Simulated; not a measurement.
# TmGe2Be2, PBE: a self-consistent calculation at fixed positions

Program: an electronic-structure code (development build), plane waves with its own PAW datasets. The cell is a known structure type with other elements put in, then strained and with its atoms displaced. It was generated, and needn't be a real material.

## Input

Lengths are in Å, energies in eV and positions fractional. Keys for the starting density, mixing and convergence are left out.

```yaml
crystal:
  lattice:
    - [1.951773, 3.419187, 0.022686]
    - [-1.977826, 3.434228, -0.03179]
    - [0.094628, -0.009131, 6.794754]
  atoms:
    - { symbol: Tm, position: [0.012976, 0.978811, 0.00054] }
    - { symbol: Ge, position: [0.355111, 0.304285, 0.264885] }
    - { symbol: Ge, position: [0.628545, 0.703291, 0.734561] }
    - { symbol: Be, position: [0.350448, 0.331818, 0.641047] }
    - { symbol: Be, position: [0.651411, 0.665953, 0.365472] }
kpoints:
  mp_grid: { grid: [5, 5, 3], shift: [0.0, 0.0, 0.0] }
magnetization:
  spin_polarized: false
scf:
  occupations: { method: fermi_dirac }
  lower_state_search: "off"
hamiltonian:
  pseudopotentials: { kind: paw }
  xc: pbe
basis:
  ecutwfc: 420
```

## Result

- Free energy: -21687.3601 eV per cell, -4337.4720 eV per atom (its zero depends on the PAW datasets)
- Energy extrapolated to zero smearing: -21687.1667 eV per cell
- Valence electrons: 55
- k-points at the start of the run: 38
- Spin: not polarised

Electrons near each atom are the smooth valence density's integral over a sphere (radii in Å: Tm 1.40, Ge 1.40, Be 1.31). The spheres may overlap, only waves up to 11 Å⁻¹ are summed, and the values aren't ionic charges.

| Atom | Electrons |
|---|---|
| Tm 1 | 20.87 |
| Ge 2 | 13.05 |
| Ge 3 | 13.09 |
| Be 4 | 1.77 |
| Be 5 | 1.75 |

Long-wave Fourier components of the smooth valence density, as its integral over the cell times exp(-iG·r), in electrons:

| h k l | d, Å | Re | Im |
|---|---|---|---|
| 0 0 1 | 6.793 | 16.5 | -0.03 |
| 1 1 0 | 3.427 | 5.55 | 0.57 |
| 0 1 0 | 3.419 | 9.55 | 2.41 |
| 1 0 0 | 3.397 | 2.36 | -2.07 |
| 0 0 2 | 3.396 | -3.82 | -0.17 |
| 0 1 -1 | 3.086 | 34.6 | 1.68 |
| 1 0 1 | 3.066 | 3.41 | -2.12 |
| 1 1 -1 | 3.062 | 1.17 | 0.49 |
| 1 1 1 | 3.056 | 33.0 | 1.30 |
| 0 1 1 | 3.023 | -1.14 | 2.43 |
| 1 0 -1 | 3.011 | 31.2 | -0.45 |
| 0 1 -2 | 2.441 | 16.3 | 1.87 |
| 1 0 2 | 2.430 | 26.7 | -0.46 |
| 1 1 -2 | 2.415 | 24.5 | 1.05 |

This state isn't known to be the ground state.
